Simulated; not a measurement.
# Yb2F2O8, r2SCAN: a self-consistent calculation at fixed positions

Program: an electronic-structure code (development build), plane waves with its own PAW datasets. The cell is a known structure type with other elements put in, at an estimated volume. It was generated, and needn't be a real material.

## Input

Lengths are in Å, energies in eV and positions fractional. Keys for the starting density, mixing and convergence are left out.

```yaml
crystal:
  lattice:
    - [-3.288177, 3.288177, 2.879116]
    - [3.288177, -3.288177, 2.879116]
    - [3.288177, 3.288177, -2.879116]
  atoms:
    - { symbol: Yb, position: [0.875, 0.125, 0.75] }
    - { symbol: Yb, position: [0.125, 0.875, 0.25] }
    - { symbol: F, position: [0.625, 0.375, 0.25] }
    - { symbol: F, position: [0.375, 0.625, 0.75] }
    - { symbol: O, position: [0.285, 0.213, 0.072] }
    - { symbol: O, position: [0.213, 0.641, 0.928] }
    - { symbol: O, position: [0.641, 0.213, 0.428] }
    - { symbol: O, position: [0.213, 0.285, 0.572] }
    - { symbol: O, position: [0.715, 0.787, 0.928] }
    - { symbol: O, position: [0.787, 0.715, 0.428] }
    - { symbol: O, position: [0.359, 0.787, 0.572] }
    - { symbol: O, position: [0.787, 0.359, 0.072] }
kpoints:
  mp_grid: { grid: [4, 4, 4], shift: [0.5, 0.5, 0.5] }
magnetization:
  spin_polarized: false
scf:
  occupations: { method: fermi_dirac }
  lower_state_search: standard
hamiltonian:
  pseudopotentials: { kind: paw }
  xc: r2scan
basis:
  ecutwfc: 500
```

## Result

- Free energy: -33746.0040 eV per cell, -2812.1670 eV per atom (its zero depends on the PAW datasets)
- Energy extrapolated to zero smearing: -33745.7982 eV per cell
- Valence electrons: 110
- k-points at the start of the run: 11
- Spin: not polarised

Electrons near each atom are the smooth valence density's integral over a sphere (radii in Å: Yb 1.40, F 0.96, O 0.95). The spheres may overlap, only waves up to 11 Å⁻¹ are summed, and the values aren't ionic charges.

| Atom | Electrons |
|---|---|
| Yb 1 | 22.35 |
| Yb 2 | 22.35 |
| F 3 | 6.92 |
| F 4 | 6.92 |
| O 5 | 5.65 |
| O 6 | 5.65 |
| O 7 | 5.65 |
| O 8 | 5.65 |
| O 9 | 5.65 |
| O 10 | 5.65 |
| O 11 | 5.65 |
| O 12 | 5.65 |

Long-wave Fourier components of the smooth valence density, as its integral over the cell times exp(-iG·r), in electrons:

| h k l | d, Å | Re | Im |
|---|---|---|---|
| 0 1 0 | 4.332 | 15.2 | 0.00 |
| 0 1 -1 | 4.332 | -15.2 | 0.00 |
| 1 0 0 | 4.332 | 15.2 | 0.00 |
| 1 0 -1 | 4.332 | 15.2 | 0.00 |
| 1 -1 1 | 3.288 | -51.5 | 0.00 |
| 1 -1 -1 | 3.288 | 51.5 | 0.00 |
| 0 1 1 | 2.619 | 5.89 | 0.00 |
| 0 1 -2 | 2.619 | -5.89 | 0.00 |
| 1 0 1 | 2.619 | -5.89 | 0.00 |
| 1 0 -2 | 2.619 | -5.89 | 0.00 |
| 1 -2 0 | 2.619 | -5.89 | 0.00 |
| 1 -2 1 | 2.619 | -5.89 | 0.00 |
| 2 -1 0 | 2.619 | -5.89 | 0.00 |
| 2 -1 -1 | 2.619 | 5.89 | 0.00 |

This state isn't known to be the ground state.
